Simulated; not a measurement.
# Cu3Sn3Ce3, a composed functional: a self-consistent calculation at fixed positions

Program: an electronic-structure code (development build), plane waves with its own PAW datasets. The cell is a known structure type with other elements put in, at an estimated volume. It was generated, and needn't be a real material.

## Input

Lengths are in Å, energies in eV and positions fractional. Keys for the starting density, mixing and convergence are left out.

```yaml
crystal:
  lattice:
    - [2.38152, 4.12491, 0.0]
    - [-2.38152, 4.12491, 0.0]
    - [0.0, 0.0, 10.807289]
  atoms:
    - { symbol: Cu, position: [0.3333, 0.3334, 0.1849] }
    - { symbol: Cu, position: [0.3334, 0.3333, 0.8151] }
    - { symbol: Sn, position: [0.3333, 0.3334, 0.5] }
    - { symbol: Ce, position: [0.0, 0.0, 0.33333] }
    - { symbol: Ce, position: [0.0, 0.0, 0.66667] }
    - { symbol: Ce, position: [0.0, 0.0, 0.0] }
    - { symbol: Cu, position: [0.6667, 0.6666, 0.5] }
    - { symbol: Sn, position: [0.6667, 0.6666, 0.14605] }
    - { symbol: Sn, position: [0.6666, 0.6667, 0.85395] }
kpoints:
  mp_grid: { grid: [5, 5, 2], shift: [0.0, 0.0, 0.0] }
magnetization:
  spin_polarized: false
scf:
  occupations: { method: fermi_dirac }
  lower_state_search: "off"
hamiltonian:
  pseudopotentials: { kind: paw }
  xc:
    exchange: { pbe: { weight: 1.0, kappa: 0.561, mu: 0.2358 } }
    correlation: { pbe: { weight: 1.0, beta: 0.0349 } }
basis:
  ecutwfc: 420
```

## Result

- Free energy: -57856.0774 eV per cell, -6428.4530 eV per atom (its zero depends on the PAW datasets)
- Energy extrapolated to zero smearing: -57855.6562 eV per cell
- Valence electrons: 135
- k-points at the start of the run: 26
- Spin: not polarised

Electrons near each atom are the smooth valence density's integral over a sphere (radii in Å: Cu 1.40, Sn 1.40, Ce 1.40). The spheres may overlap, only waves up to 11 Å⁻¹ are summed, and the values aren't ionic charges.

| Atom | Electrons |
|---|---|
| Cu 1 | 18.40 |
| Cu 2 | 18.40 |
| Sn 3 | 12.42 |
| Ce 4 | 9.33 |
| Ce 5 | 9.33 |
| Ce 6 | 9.35 |
| Cu 7 | 18.44 |
| Sn 8 | 12.39 |
| Sn 9 | 12.39 |

Long-wave Fourier components of the smooth valence density, as the integral over the cell of the density times exp(-iG·r), in electrons:

| h k l | d, Å | Re | Im |
|---|---|---|---|
| 0 0 1 | 10.807 | -0.95 | 0.00 |
| 0 0 2 | 5.404 | -0.86 | 0.00 |
| 0 1 0 | 4.125 | -19.1 | -5.32 |
| 1 0 0 | 4.125 | -19.1 | -5.32 |
| 1 1 0 | 4.125 | -19.1 | 5.32 |
| 0 1 1 | 3.854 | 0.61 | -6.00 |
| 0 1 -1 | 3.854 | 0.61 | -6.02 |
| 1 0 1 | 3.854 | 0.60 | -6.02 |
| 1 0 -1 | 3.854 | 0.60 | -6.00 |
| 1 1 1 | 3.854 | 0.60 | 6.01 |
| 1 1 -1 | 3.854 | 0.60 | 6.01 |
| 0 0 3 | 3.602 | -54.3 | 0.00 |
| 0 1 2 | 3.279 | 0.70 | 19.5 |
| 0 1 -2 | 3.279 | 0.70 | 19.4 |

This state isn't known to be the ground state. Spin polarisation was switched off, and a magnetic state may lie much lower.
